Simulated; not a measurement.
# Nb3Y3, BLYP: a self-consistent calculation at fixed positions

Program: an electronic-structure code (development build), plane waves with its own PAW datasets. The cell is disordered. It was generated, and needn't be a real material.

## Input

Lengths are in Å, energies in eV and positions fractional. Keys for the starting density, mixing and convergence are left out.

```yaml
crystal:
  lattice:
    - [3.953809, 0.292181, 0.265022]
    - [0.729703, 5.991353, 0.157993]
    - [0.559111, 0.212382, 6.56515]
  atoms:
    - { symbol: Nb, position: [0.254283, 0.569264, 0.464526] }
    - { symbol: Nb, position: [0.436419, 0.208144, 0.077335] }
    - { symbol: Nb, position: [0.941864, 0.987904, 0.310615] }
    - { symbol: "Y", position: [0.814433, 0.288721, 0.673742] }
    - { symbol: "Y", position: [0.450488, 0.89175, 0.70383] }
    - { symbol: "Y", position: [0.824004, 0.572711, 0.132644] }
kpoints:
  mp_grid: { grid: [5, 3, 3], shift: [0.0, 0.0, 0.5] }
magnetization:
  spin_polarized: false
scf:
  occupations: { method: fermi_dirac, width: 0.0382 }
  lower_state_search: "off"
hamiltonian:
  pseudopotentials: { kind: paw }
  xc: blyp
basis:
  ecutwfc: 420
```

## Result

- Free energy: -25274.9831 eV per cell, -4212.4972 eV per atom (its zero depends on the PAW datasets)
- Energy extrapolated to zero smearing: -25274.9618 eV per cell
- Valence electrons: 72
- k-points at the start of the run: 23
- Spin: not polarised

Electrons near each atom are the smooth valence density's integral over a sphere (radii in Å: Nb 1.40, Y 1.40). The spheres may overlap, only waves up to 11 Å⁻¹ are summed, and the values aren't ionic charges.

| Atom | Electrons |
|---|---|
| Nb 1 | 11.44 |
| Nb 2 | 11.37 |
| Nb 3 | 11.36 |
| Y 4 | 9.18 |
| Y 5 | 9.02 |
| Y 6 | 9.07 |

Long-wave Fourier components of the smooth valence density, as its integral over the cell times exp(-iG·r), in electrons:

| h k l | d, Å | Re | Im |
|---|---|---|---|
| 0 0 1 | 6.509 | -5.91 | -8.03 |
| 0 1 0 | 5.917 | 0.59 | -4.25 |
| 0 1 1 | 4.468 | 3.45 | -7.11 |
| 0 1 -1 | 4.295 | -0.01 | -8.85 |
| 1 0 0 | 3.857 | -0.80 | 1.32 |
| 1 1 0 | 3.549 | 2.55 | 4.27 |
| 1 0 1 | 3.548 | -6.48 | -3.44 |
| 1 1 1 | 3.342 | -1.88 | -2.26 |
| 0 0 2 | 3.255 | -3.23 | -11.5 |
| 1 0 -1 | 3.128 | -6.14 | 12.9 |
| 1 -1 0 | 2.986 | -5.43 | -1.10 |
| 0 2 0 | 2.959 | 4.89 | -4.12 |
| 1 1 -1 | 2.931 | -23.3 | -1.26 |
| 0 1 2 | 2.901 | -17.8 | 2.39 |

This state isn't known to be the ground state.
